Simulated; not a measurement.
# Zn4Ni2O8, r2SCAN: a self-consistent calculation at fixed positions

Program: an electronic-structure code (development build), plane waves with its own PAW datasets. The cell is a slab in vacuum. It was generated, and needn't be a real material.

## Input

Lengths are in Å, energies in eV and positions fractional. Keys for the starting density, mixing and convergence are left out.

```yaml
crystal:
  lattice:
    - [5.872914, 0.0, 0.0]
    - [-3.056219, 5.354507, 0.0]
    - [0.0, 0.0, 20.8893239]
  atoms:
    - { symbol: Zn, position: [0.802186, 0.23211, 0.59200022] }
    - { symbol: Zn, position: [0.784392, 0.746565, 0.59309358] }
    - { symbol: Zn, position: [0.27477, 0.738892, 0.57496545] }
    - { symbol: Zn, position: [0.618088, 0.902947, 0.47213719] }
    - { symbol: Ni, position: [0.978763, 0.561775, 0.44377418], spin: 2.0 }
    - { symbol: Ni, position: [0.271693, 0.185285, 0.50379171], spin: -2.0 }
    - { symbol: O, position: [0.466841, 0.552133, 0.52514693] }
    - { symbol: O, position: [0.814687, 0.739327, 0.40690642] }
    - { symbol: O, position: [0.936199, 0.06896, 0.53236997] }
    - { symbol: O, position: [0.941781, 0.522805, 0.52303032] }
    - { symbol: O, position: [0.414096, 0.038412, 0.53253141] }
    - { symbol: O, position: [0.822275, 0.254461, 0.41051672] }
    - { symbol: O, position: [0.271262, 0.196082, 0.41299941] }
    - { symbol: O, position: [0.277412, 0.688453, 0.42229503] }
kpoints:
  mp_grid: { grid: [4, 4, 1], shift: [0.5, 0.0, 0.0] }
magnetization:
  spin_polarized: true
scf:
  occupations: { method: fermi_dirac }
hamiltonian:
  pseudopotentials: { kind: paw }
  xc: r2scan
efield:
  axis: 3
  dipole_correction: true
basis:
  ecutwfc: 500
```

## Result

- Free energy: -29523.6816 eV per cell, -2108.8344 eV per atom (its zero depends on the PAW datasets)
- Energy extrapolated to zero smearing: -29523.6406 eV per cell
- Valence electrons: 132
- k-points at the start of the run: 8
- Spin: collinear
- Total spin moment of the cell: about 1.7 μB

Electrons near each atom are the smooth valence density's integral over a sphere (radii in Å: Zn 1.40, Ni 1.38, O 0.95). The spheres may overlap, only waves up to 11 Å⁻¹ are summed, and the values aren't ionic charges. The spin moments are the program's own, from other spheres that don't overlap.

| Atom | Electrons | Spin moment, μB |
|---|---|---|
| Zn 1 | 11.11 | 0.00 |
| Zn 2 | 10.96 | 0.00 |
| Zn 3 | 11.54 | -0.01 |
| Zn 4 | 11.26 | 0.02 |
| Ni 5 | 19.64 | 1.81 |
| Ni 6 | 18.75 | -1.69 |
| O 7 | 5.57 | -0.10 |
| O 8 | 5.32 | 1.06 |
| O 9 | 5.71 | -0.08 |
| O 10 | 5.74 | 0.19 |
| O 11 | 5.87 | -0.18 |
| O 12 | 5.40 | 0.95 |
| O 13 | 5.26 | -1.16 |
| O 14 | 5.68 | 0.68 |

Long-wave Fourier components of the smooth valence density, as its integral over the cell times exp(-iG·r), in electrons:

| h k l | d, Å | Re | Im |
|---|---|---|---|
| 0 0 1 | 20.889 | -121 | 2.31 |
| 0 0 2 | 10.445 | 90.1 | -3.35 |
| 0 0 3 | 6.963 | -50.4 | 2.70 |
| 0 1 0 | 5.354 | -0.92 | 6.56 |
| 0 0 4 | 5.222 | 13.2 | -0.94 |
| 1 -1 0 | 5.198 | -11.9 | -1.23 |
| 0 1 1 | 5.187 | -0.92 | -0.28 |
| 0 1 -1 | 5.187 | 1.44 | -9.72 |
| 1 0 0 | 5.101 | 12.9 | 2.21 |
| 1 -1 1 | 5.044 | 7.17 | 2.41 |
| 1 -1 -1 | 5.044 | 13.2 | 0.38 |
| 1 0 1 | 4.955 | -14.6 | -3.15 |
| 1 0 -1 | 4.955 | -6.82 | 3.87 |
| 0 1 2 | 4.765 | 3.01 | -7.80 |

This state isn't known to be the ground state.
